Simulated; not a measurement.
# Bi4S4CoNbSn, a composed functional: a self-consistent calculation at fixed positions

Program: an electronic-structure code (development build), plane waves with its own PAW datasets. The cell is a stack of two films. It was generated, and needn't be a real material.

## Input

Lengths are in Å, energies in eV and positions fractional. Keys for the starting density, mixing and convergence are left out.

```yaml
crystal:
  lattice:
    - [4.218485, -0.021755, 0.017111]
    - [0.030766, -6.031289, 0.008497]
    - [0.047309, -0.016611, 11.707318]
  atoms:
    - { symbol: Bi, position: [0.333091, 0.903165, 0.095378] }
    - { symbol: Bi, position: [0.831743, 0.375692, 0.280669] }
    - { symbol: Bi, position: [0.327485, 0.893256, 0.469004] }
    - { symbol: Bi, position: [0.826483, 0.384632, 0.662947] }
    - { symbol: S, position: [0.835541, 0.661046, 0.095969] }
    - { symbol: S, position: [0.336741, 0.187082, 0.269982] }
    - { symbol: S, position: [0.852834, 0.662851, 0.461819] }
    - { symbol: S, position: [0.327841, 0.147422, 0.661036] }
    - { symbol: Co, position: [0.612841, 0.672885, 0.887215] }
    - { symbol: Nb, position: [0.115216, 0.891072, 0.877907] }
    - { symbol: Sn, position: [0.60086, 0.149994, 0.87265] }
kpoints:
  mp_grid: { grid: [4, 3, 2], shift: [0.5, 0.0, 0.0] }
magnetization:
  spin_polarized: false
scf:
  occupations: { method: fermi_dirac }
  lower_state_search: "off"
hamiltonian:
  pseudopotentials: { kind: paw }
  xc: { exchange: r2scan, correlation: pbesol }
basis:
  ecutwfc: 500
```

## Result

- Free energy: -69084.4734 eV per cell, -6280.4067 eV per atom (its zero depends on the PAW datasets)
- Energy extrapolated to zero smearing: -69084.3497 eV per cell
- Valence electrons: 128
- k-points at the start of the run: 12
- Spin: not polarised

Electrons near each atom are the smooth valence density's integral over a sphere (radii in Å: Bi 1.40, S 1.32, Co 1.39, Nb 1.40, Sn 1.40). The spheres may overlap, only waves up to 11 Å⁻¹ are summed, and the values aren't ionic charges.

| Atom | Electrons |
|---|---|
| Bi 1 | 12.95 |
| Bi 2 | 12.91 |
| Bi 3 | 12.78 |
| Bi 4 | 12.80 |
| S 5 | 5.39 |
| S 6 | 5.61 |
| S 7 | 5.46 |
| S 8 | 5.45 |
| Co 9 | 16.50 |
| Nb 10 | 11.46 |
| Sn 11 | 12.45 |

Long-wave Fourier components of the smooth valence density, as its integral over the cell times exp(-iG·r), in electrons:

| h k l | d, Å | Re | Im |
|---|---|---|---|
| 0 0 1 | 11.707 | 14.0 | 11.1 |
| 0 1 0 | 6.031 | 9.59 | 8.78 |
| 0 0 2 | 5.854 | 0.48 | 19.5 |
| 0 1 1 | 5.367 | 8.02 | 16.2 |
| 0 1 -1 | 5.355 | 9.73 | 12.8 |
| 1 0 0 | 4.218 | -12.1 | 9.26 |
| 0 1 2 | 4.206 | 4.49 | 34.6 |
| 0 1 -2 | 4.195 | 25.6 | 24.4 |
| 1 0 1 | 3.979 | -21.3 | -2.67 |
| 1 0 -1 | 3.958 | -1.58 | 10.6 |
| 0 0 3 | 3.902 | -14.3 | 16.8 |
| 1 1 0 | 3.473 | -1.41 | -39.7 |
| 1 -1 0 | 3.440 | -22.2 | -29.8 |
| 1 0 2 | 3.435 | -17.3 | -23.7 |

This state isn't known to be the ground state.
